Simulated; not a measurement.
# In2Sn2KBa2, r2SCAN: a self-consistent calculation at fixed positions

Program: an electronic-structure code (development build), plane waves with its own PAW datasets. The cell is a crystal's, with a point defect. It was generated, and needn't be a real material.

## Input

Lengths are in Å, energies in eV and positions fractional. Keys for the starting density, mixing and convergence are left out.

```yaml
crystal:
  lattice:
    - [-0.052109, 0.075193, 5.418796]
    - [4.716298, 0.008246, -0.045772]
    - [2.402723, 10.70426, -2.583955]
  atoms:
    - { symbol: In, position: [0.483432, 0.072367, 0.877252] }
    - { symbol: In, position: [0.548432, 0.974565, 0.111664] }
    - { symbol: Sn, position: [0.36254, 0.645042, 0.745368] }
    - { symbol: Sn, position: [0.652027, 0.343564, 0.297514] }
    - { symbol: K, position: [0.006738, 0.545595, 0.992107] }
    - { symbol: Ba, position: [0.211073, 0.823262, 0.358034] }
    - { symbol: Ba, position: [0.790598, 0.184498, 0.621851] }
kpoints:
  mp_grid: { grid: [4, 4, 2], shift: [0.5, 0.5, 0.5] }
magnetization:
  spin_polarized: false
scf:
  occupations: { method: fermi_dirac }
  lower_state_search: "off"
hamiltonian:
  pseudopotentials: { kind: paw }
  xc: r2scan
basis:
  ecutwfc: 500
```

## Result

- Free energy: -36775.6249 eV per cell, -5253.6607 eV per atom (its zero depends on the PAW datasets)
- Energy extrapolated to zero smearing: -36775.5814 eV per cell
- Valence electrons: 83
- k-points at the start of the run: 16
- Spin: not polarised

Electrons near each atom are the smooth valence density's integral over a sphere (radii in Å: In 1.40, Sn 1.40, K 1.40, Ba 1.40). The spheres may overlap, only waves up to 11 Å⁻¹ are summed, and the values aren't ionic charges.

| Atom | Electrons |
|---|---|
| In 1 | 11.63 |
| In 2 | 11.51 |
| Sn 3 | 12.29 |
| Sn 4 | 12.26 |
| K 5 | 7.83 |
| Ba 6 | 7.33 |
| Ba 7 | 7.33 |

Long-wave Fourier components of the smooth valence density, as its integral over the cell times exp(-iG·r), in electrons:

| h k l | d, Å | Re | Im |
|---|---|---|---|
| 0 0 1 | 10.735 | 10.4 | 0.85 |
| 0 0 2 | 5.367 | -13.3 | 6.64 |
| 1 0 0 | 5.287 | -24.6 | 2.44 |
| 1 0 -1 | 5.218 | -19.4 | -0.09 |
| 0 1 1 | 4.610 | 0.77 | 1.22 |
| 0 1 0 | 4.602 | 4.74 | -1.50 |
| 1 0 1 | 4.378 | 3.47 | -3.10 |
| 1 0 -2 | 4.262 | 7.09 | 5.33 |
| 0 1 2 | 3.945 | 7.87 | -4.18 |
| 0 1 -1 | 3.931 | 11.6 | 4.22 |
| 1 -1 -1 | 3.591 | 4.94 | -0.69 |
| 0 0 3 | 3.578 | 10.9 | -2.40 |
| 1 1 0 | 3.523 | 5.20 | 5.59 |
| 1 -1 0 | 3.422 | -31.8 | -1.72 |

This state isn't known to be the ground state.
